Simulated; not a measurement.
# Ag4Se8Ga4Pb4Te2O10, RPBE: a self-consistent calculation at fixed positions

Program: an electronic-structure code (development build), plane waves with its own PAW datasets. The cell is a stack of two films. It was generated, and needn't be a real material.

## Input

Lengths are in Å, energies in eV and positions fractional. Keys for the starting density, mixing and convergence are left out.

```yaml
crystal:
  lattice:
    - [5.342912, -0.023779, -0.082151]
    - [2.698093, -6.350148, 0.117322]
    - [-0.250175, -0.430616, 19.509729]
  atoms:
    - { symbol: Ag, position: [0.35132, 0.269535, 0.055743] }
    - { symbol: Ag, position: [0.127821, 0.716432, 0.348048] }
    - { symbol: Ag, position: [0.054692, 0.877408, 0.131864] }
    - { symbol: Ag, position: [0.83481, 0.327256, 0.424404] }
    - { symbol: Se, position: [0.628025, 0.192062, 0.167224] }
    - { symbol: Se, position: [0.439791, 0.625693, 0.465648] }
    - { symbol: Se, position: [0.943948, 0.579104, 0.093053] }
    - { symbol: Se, position: [0.720945, 0.990866, 0.383926] }
    - { symbol: Se, position: [0.231131, 0.967496, 0.02379] }
    - { symbol: Se, position: [0.026756, 0.398824, 0.314585] }
    - { symbol: Se, position: [0.353917, 0.777334, 0.243529] }
    - { symbol: Se, position: [0.157101, 0.226389, 0.533897] }
    - { symbol: Ga, position: [0.757198, 0.503014, 0.201224] }
    - { symbol: Ga, position: [0.497029, 0.950532, 0.497357] }
    - { symbol: Ga, position: [0.438658, 0.097738, 0.276653] }
    - { symbol: Ga, position: [0.217383, 0.534699, 0.576941] }
    - { symbol: Pb, position: [0.118291, 0.098422, 0.894943] }
    - { symbol: Pb, position: [0.27057, 0.759641, 0.717444] }
    - { symbol: Pb, position: [0.574382, 0.216607, 0.770603] }
    - { symbol: Pb, position: [0.419772, 0.538857, 0.938473] }
    - { symbol: Te, position: [0.005856, 0.336227, 0.654709] }
    - { symbol: Te, position: [0.841218, 0.669675, 0.827227] }
    - { symbol: O, position: [0.476329, 0.215545, 0.932231] }
    - { symbol: O, position: [0.816213, 0.883591, 0.761227] }
    - { symbol: O, position: [0.205365, 0.159472, 0.722245] }
    - { symbol: O, position: [0.753488, 0.498095, 0.896469] }
    - { symbol: O, position: [0.872186, 0.821905, 0.919093] }
    - { symbol: O, position: [0.80083, 0.513224, 0.742761] }
    - { symbol: O, position: [0.448462, 0.797912, 0.839554] }
    - { symbol: O, position: [0.219076, 0.464445, 0.669337] }
    - { symbol: O, position: [0.172342, 0.555184, 0.82495] }
    - { symbol: O, position: [0.744922, 0.226144, 0.653374] }
kpoints:
  mp_grid: { grid: [4, 3, 1], shift: [0.5, 0.5, 0.0] }
magnetization:
  spin_polarized: false
scf:
  occupations: { method: fermi_dirac }
  lower_state_search: "off"
hamiltonian:
  pseudopotentials: { kind: paw }
  xc: rpbe
basis:
  ecutwfc: 420
```

## Result

- Free energy: -156688.8941 eV per cell, -4896.5279 eV per atom (its zero depends on the PAW datasets)
- Energy extrapolated to zero smearing: -156688.6998 eV per cell
- Valence electrons: 404
- k-points at the start of the run: 6
- Spin: not polarised

Electrons near each atom are the smooth valence density's integral over a sphere (radii in Å: Ag 1.40, Se 1.40, Ga 1.40, Pb 1.40, Te 1.40, O 0.95). The spheres may overlap, only waves up to 11 Å⁻¹ are summed, and the values aren't ionic charges.

| Atom | Electrons |
|---|---|
| Ag 1 | 18.12 |
| Ag 2 | 18.23 |
| Ag 3 | 18.20 |
| Ag 4 | 18.14 |
| Se 5 | 15.07 |
| Se 6 | 15.05 |
| Se 7 | 15.00 |
| Se 8 | 15.15 |
| Se 9 | 15.05 |
| Se 10 | 15.14 |
| Se 11 | 15.15 |
| Se 12 | 15.33 |
| Ga 13 | 11.97 |
| Ga 14 | 12.04 |
| Ga 15 | 11.95 |
| Ga 16 | 12.28 |
| Pb 17 | 11.90 |
| Pb 18 | 11.82 |
| Pb 19 | 11.94 |
| Pb 20 | 12.21 |
| Te 21 | 15.76 |
| Te 22 | 15.80 |
| O 23 | 5.50 |
| O 24 | 5.79 |
| O 25 | 5.83 |
| O 26 | 5.83 |
| O 27 | 5.47 |
| O 28 | 5.68 |
| O 29 | 5.68 |
| O 30 | 5.99 |
| O 31 | 6.00 |
| O 32 | 5.71 |

Long-wave Fourier components of the smooth valence density, as its integral over the cell times exp(-iG·r), in electrons:

| h k l | d, Å | Re | Im |
|---|---|---|---|
| 0 0 1 | 19.487 | 3.90 | -14.3 |
| 0 0 2 | 9.743 | -14.4 | 13.8 |
| 0 0 3 | 6.495 | -10.6 | -27.9 |
| 0 1 0 | 6.333 | -20.8 | -9.09 |
| 0 1 1 | 6.108 | 23.4 | -4.15 |
| 0 1 -1 | 5.941 | 6.01 | 32.1 |
| 0 1 2 | 5.428 | -22.5 | -15.4 |
| 0 1 -2 | 5.199 | 35.2 | -22.8 |
| 1 1 0 | 4.939 | -10.9 | -1.98 |
| 1 0 0 | 4.905 | 18.2 | -36.0 |
| 0 0 4 | 4.872 | -9.92 | 2.39 |
| 1 0 -1 | 4.807 | -8.91 | -7.34 |
| 1 1 -1 | 4.796 | -4.53 | 26.8 |
| 1 1 1 | 4.778 | 7.71 | 4.59 |

This state isn't known to be the ground state.
